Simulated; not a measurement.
# Os2Si2Sm, PBE: a self-consistent calculation at fixed positions

Program: an electronic-structure code (development build), plane waves with its own PAW datasets. The cell matches entry 1538223 of the Crystallography Open Database, at 1.030 times its volume per atom.

## Input

Lengths are in Å, energies in eV and positions fractional. Keys for the starting density, mixing and convergence are left out.

```yaml
crystal:
  lattice:
    - [0.0, 4.189648, 0.0]
    - [4.189648, 0.0, 0.0]
    - [2.094824, 2.094824, -4.954165]
  atoms:
    - { symbol: Os, position: [0.75, 0.25, 0.5] }
    - { symbol: Os, position: [0.25, 0.75, 0.5] }
    - { symbol: Si, position: [0.375, 0.375, 0.25] }
    - { symbol: Si, position: [0.625, 0.625, 0.75] }
    - { symbol: Sm, position: [0.0, 0.0, 0.0] }
kpoints:
  mp_grid: { grid: [5, 5, 4], shift: [0.5, 0.5, 0.5] }
magnetization:
  spin_polarized: false
scf:
  occupations: { method: fermi_dirac }
  lower_state_search: "off"
hamiltonian:
  pseudopotentials: { kind: paw }
  xc: pbe
basis:
  ecutwfc: 420
```

## Result

- Free energy: -32284.1740 eV per cell, -6456.8348 eV per atom (its zero depends on the PAW datasets)
- Energy extrapolated to zero smearing: -32283.8016 eV per cell
- Valence electrons: 56
- k-points at the start of the run: 30
- Spin: not polarised

Electrons near each atom are the smooth valence density's integral over a sphere (radii in Å: Os 1.40, Si 1.40, Sm 1.40). The spheres may overlap, only waves up to 11 Å⁻¹ are summed, and the values aren't ionic charges.

| Atom | Electrons |
|---|---|
| Os 1 | 15.02 |
| Os 2 | 15.02 |
| Si 3 | 3.96 |
| Si 4 | 3.96 |
| Sm 5 | 13.69 |

Long-wave Fourier components of the smooth valence density, as its integral over the cell times exp(-iG·r), in electrons:

| h k l | d, Å | Re | Im |
|---|---|---|---|
| 0 0 1 | 4.954 | -13.5 | 0.00 |
| 0 1 0 | 3.859 | 8.04 | 0.00 |
| 0 1 1 | 3.859 | 8.04 | 0.00 |
| 1 0 0 | 3.859 | 8.04 | 0.00 |
| 1 0 1 | 3.859 | 8.04 | 0.00 |
| 1 1 1 | 2.962 | -7.34 | 0.00 |
| 1 -1 0 | 2.962 | -7.34 | 0.00 |
| 0 1 2 | 2.594 | 8.31 | 0.00 |
| 0 1 -1 | 2.594 | 8.31 | 0.00 |
| 1 0 2 | 2.594 | 8.31 | 0.00 |
| 1 0 -1 | 2.594 | 8.31 | 0.00 |
| 1 1 0 | 2.543 | 22.1 | 0.00 |
| 1 1 2 | 2.543 | 22.1 | 0.00 |
| 1 -1 1 | 2.543 | 22.1 | 0.00 |

This state isn't known to be the ground state.
